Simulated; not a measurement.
# S2TbRb, a composed functional: a self-consistent calculation at fixed positions

Program: an electronic-structure code (development build), plane waves with its own PAW datasets. The cell is a known structure type with other elements put in, then strained and with its atoms displaced. It was generated, and needn't be a real material.

## Input

Lengths are in Å, energies in eV and positions fractional. Keys for the starting density, mixing and convergence are left out.

```yaml
crystal:
  lattice:
    - [2.064962, 3.371589, 0.079127]
    - [-2.146267, 3.41853, -0.027204]
    - [0.225592, -2.207412, 7.582141]
  atoms:
    - { symbol: S, position: [0.194918, 0.222182, 0.700383] }
    - { symbol: S, position: [0.757602, 0.713216, 0.269733] }
    - { symbol: Tb, position: [0.441727, 0.545524, 0.512986], spin: 6.0 }
    - { symbol: Rb, position: [0.059738, 0.973703, 0.008919] }
kpoints:
  mp_grid: { grid: [5, 5, 3], shift: [0, 0, 0] }
magnetization:
  spin_polarized: true
scf:
  occupations: { method: fermi_dirac }
hamiltonian:
  pseudopotentials: { kind: paw }
  xc: { preset: r2scan0, exx: 0.235 }
basis:
  ecutwfc: 500
```

## Result

- Free energy: -15051.5872 eV per cell, -3762.8968 eV per atom (its zero depends on the PAW datasets)
- Energy extrapolated to zero smearing: -15051.5872 eV per cell
- Valence electrons: 40
- k-points at the start of the run: 38
- Spin: collinear
- Total spin moment of the cell: about 6.0 μB

Electrons near each atom are the smooth valence density's integral over a sphere (radii in Å: S 1.32, Tb 1.40, Rb 1.40). The spheres may overlap, only waves up to 11 Å⁻¹ are summed, and the values aren't ionic charges. The spin moments are the program's own, from other spheres that don't overlap.

| Atom | Electrons | Spin moment, μB |
|---|---|---|
| S 1 | 5.46 | -0.03 |
| S 2 | 5.36 | -0.04 |
| Tb 3 | 16.54 | 6.00 |
| Rb 4 | 7.52 | 0.00 |

Long-wave Fourier components of the smooth valence density, as its integral over the cell times exp(-iG·r), in electrons:

| h k l | d, Å | Re | Im |
|---|---|---|---|
| 0 0 1 | 7.591 | -11.6 | 0.66 |
| 0 0 2 | 3.796 | 11.7 | -4.02 |
| 0 1 0 | 3.550 | -7.46 | 4.41 |
| 1 0 0 | 3.524 | -5.87 | -6.23 |
| 0 1 -1 | 3.481 | 10.7 | -2.23 |
| 1 1 -1 | 3.349 | -7.13 | -2.62 |
| 1 0 -1 | 3.330 | 9.22 | 3.51 |
| 1 1 0 | 3.267 | 10.9 | -2.11 |
| 1 0 1 | 3.077 | 20.2 | 2.73 |
| 0 1 1 | 3.003 | 19.9 | -2.05 |
| 1 1 -2 | 2.895 | 19.6 | 3.07 |
| 0 1 -2 | 2.882 | -4.93 | 2.51 |
| 1 1 1 | 2.743 | -5.55 | -0.18 |
| 1 0 -2 | 2.727 | -4.51 | -6.39 |

This state isn't known to be the ground state. A hybrid can settle in a wrong state on a partly filled d or f shell, so these values are doubtful.
